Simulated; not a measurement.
# ClSmO, PBE +U with spin-orbit coupling: a self-consistent calculation at fixed positions

Program: an electronic-structure code (development build), plane waves with its own PAW datasets. The cell is a crystal's, with a point defect. It was generated, and needn't be a real material.

## Input

Lengths are in Å, energies in eV and positions fractional. Keys for the starting density, mixing and convergence are left out.

```yaml
crystal:
  lattice:
    - [1.970699, 3.47598, 0.037205]
    - [-1.988847, 3.486458, -0.038673]
    - [0.124082, -2.322131, 6.115793]
  atoms:
    - { symbol: Cl, position: [0.057148, 0.955835, 0.993721] }
    - { symbol: Sm, position: [0.482237, 0.464481, 0.470724] }
    - { symbol: O, position: [0.121162, 0.11331, 0.318962] }
kpoints:
  mp_grid: { grid: [5, 5, 3], shift: [0.5, 0.5, 0.5] }
magnetization:
  noncollinear: true
  spin_orbit: true
scf:
  occupations: { method: methfessel_paxton, width: 0.056 }
hamiltonian:
  pseudopotentials: { kind: paw_fr }
  xc: pbe
  hubbard:
    projectors: all-electron-ortho-atomic
    sites: [{ species: Sm, l: f, u: 6.89, j: 0.44 }]
basis:
  ecutwfc: 420
```

## Result

- Free energy: -9898.4710 eV per cell, -3299.4903 eV per atom (its zero depends on the PAW datasets)
- Energy extrapolated to zero smearing: -9898.4709 eV per cell
- Valence electrons: 29
- k-points at the start of the run: 38
- Spin: spinor wavefunctions, with every site's spin moment under 0.01 μB

Electrons near each atom are the smooth valence density's integral over a sphere (radii in Å: Cl 1.28, Sm 1.40, O 0.95). The spheres may overlap, only waves up to 11 Å⁻¹ are summed, and the values aren't ionic charges.

| Atom | Electrons |
|---|---|
| Cl 1 | 6.13 |
| Sm 2 | 13.77 |
| O 3 | 5.56 |

Eigenvalues of the Hubbard occupation matrices (spin and orbital together):

- Sm 2 4f: 0.00 0.00 0.00 0.00 0.00 0.00 0.00 0.00 0.98 0.98 0.99 0.99 0.99 0.99

Long-wave Fourier components of the smooth valence density, as the integral over the cell of the density times exp(-iG·r), in electrons:

| h k l | d, Å | Re | Im |
|---|---|---|---|
| 0 0 1 | 6.112 | -9.38 | -7.35 |
| 1 1 -1 | 3.420 | -1.54 | 0.51 |
| 1 0 0 | 3.394 | -2.50 | -5.85 |
| 0 1 0 | 3.368 | -2.08 | -4.21 |
| 0 1 -1 | 3.264 | 14.5 | 5.83 |
| 1 1 0 | 3.254 | 13.2 | -1.92 |
| 1 0 -1 | 3.180 | 14.2 | 2.31 |
| 0 0 2 | 3.056 | 9.32 | 7.27 |
| 1 0 1 | 2.792 | 6.91 | -0.03 |
| 1 1 -2 | 2.773 | 7.73 | 1.57 |
| 0 1 1 | 2.712 | 6.38 | 2.47 |
| 0 1 -2 | 2.555 | -8.87 | 0.84 |
| 1 1 1 | 2.524 | -7.64 | -2.33 |
| 1 0 -2 | 2.466 | -8.67 | 0.24 |

A later search on this cell and these settings reached a state 831 meV per atom lower, so the state above isn't the ground state. An open f shell has many self-consistent states, and a run often ends in a higher one.
